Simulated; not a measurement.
# Cr2Sb2Ca, BLYP with spin-orbit coupling: a self-consistent calculation at fixed positions

Program: an electronic-structure code (development build), plane waves with its own PAW datasets. The cell is a known structure type with other elements put in, at an estimated volume. It was generated, and needn't be a real material.

## Input

Lengths are in Å, energies in eV and positions fractional. Keys for the starting density, mixing and convergence are left out.

```yaml
crystal:
  lattice:
    - [2.149026, 3.72222, 0.0]
    - [-2.149026, 3.72222, 0.0]
    - [0.0, 0.0, 7.02351]
  atoms:
    - { symbol: Cr, position: [0.3333, 0.3334, 0.6297], spin: 3, spin_axis: [0.0, 0.0, 1.0] }
    - { symbol: Cr, position: [0.6667, 0.6666, 0.3703], spin: -3, spin_axis: [0.0, 0.0, 1.0] }
    - { symbol: Sb, position: [0.3333, 0.3334, 0.2387] }
    - { symbol: Sb, position: [0.6667, 0.6666, 0.7613] }
    - { symbol: Ca, position: [0.0, 0.0, 0.0] }
kpoints:
  mp_grid: { grid: [5, 5, 3], shift: [0.0, 0.0, 0.0] }
magnetization:
  noncollinear: true
  spin_orbit: true
scf:
  occupations: { method: methfessel_paxton, width: 0.2353 }
hamiltonian:
  pseudopotentials: { kind: paw_fr }
  xc: blyp
basis:
  ecutwfc: 420
```

## Result

- Free energy: -21599.7444 eV per cell, -4319.9489 eV per atom (its zero depends on the PAW datasets)
- Energy extrapolated to zero smearing: -21599.7448 eV per cell
- Valence electrons: 68
- k-points at the start of the run: 40
- Spin: spinor wavefunctions
- Total spin moment of the cell: about (0.0, 0.0, 0.0) μB

Electrons near each atom are the smooth valence density's integral over a sphere (radii in Å: Cr 1.40, Sb 1.40, Ca 1.40). The spheres may overlap, only waves up to 11 Å⁻¹ are summed, and the values aren't ionic charges. The spin moments are the program's own, under a smooth weight round each atom that overlaps its neighbours', so an atom can show some of a neighbour's spin and they needn't add up to the total.

| Atom | Electrons | Spin moment (x, y, z), μB |
|---|---|---|
| Cr 1 | 13.20 | 0.00, 0.00, 2.88 |
| Cr 2 | 13.20 | 0.00, 0.00, -2.88 |
| Sb 3 | 13.47 | 0.00, 0.00, 0.03 |
| Sb 4 | 13.47 | 0.00, 0.00, -0.03 |
| Ca 5 | 8.62 | 0.00, 0.00, 0.00 |

Long-wave Fourier components of the smooth valence density, as its integral over the cell times exp(-iG·r), in electrons:

| h k l | d, Å | Re | Im |
|---|---|---|---|
| 0 0 1 | 7.024 | -7.01 | 0.00 |
| 0 1 0 | 3.722 | -14.5 | 0.00 |
| 1 1 0 | 3.722 | -14.5 | 0.00 |
| 1 0 0 | 3.722 | -14.5 | 0.00 |
| 0 0 2 | 3.512 | -14.8 | 0.00 |
| 0 1 1 | 3.289 | 8.09 | 0.00 |
| 0 1 -1 | 3.289 | 16.2 | 0.00 |
| 1 1 1 | 3.289 | 16.2 | 0.00 |
| 1 1 -1 | 3.289 | 8.08 | 0.00 |
| 1 0 1 | 3.289 | 8.08 | 0.00 |
| 1 0 -1 | 3.289 | 16.2 | 0.00 |
| 0 1 2 | 2.554 | -3.34 | 0.00 |
| 0 1 -2 | 2.554 | 29.3 | 0.00 |
| 1 0 2 | 2.554 | -3.35 | 0.00 |

This state isn't known to be the ground state.
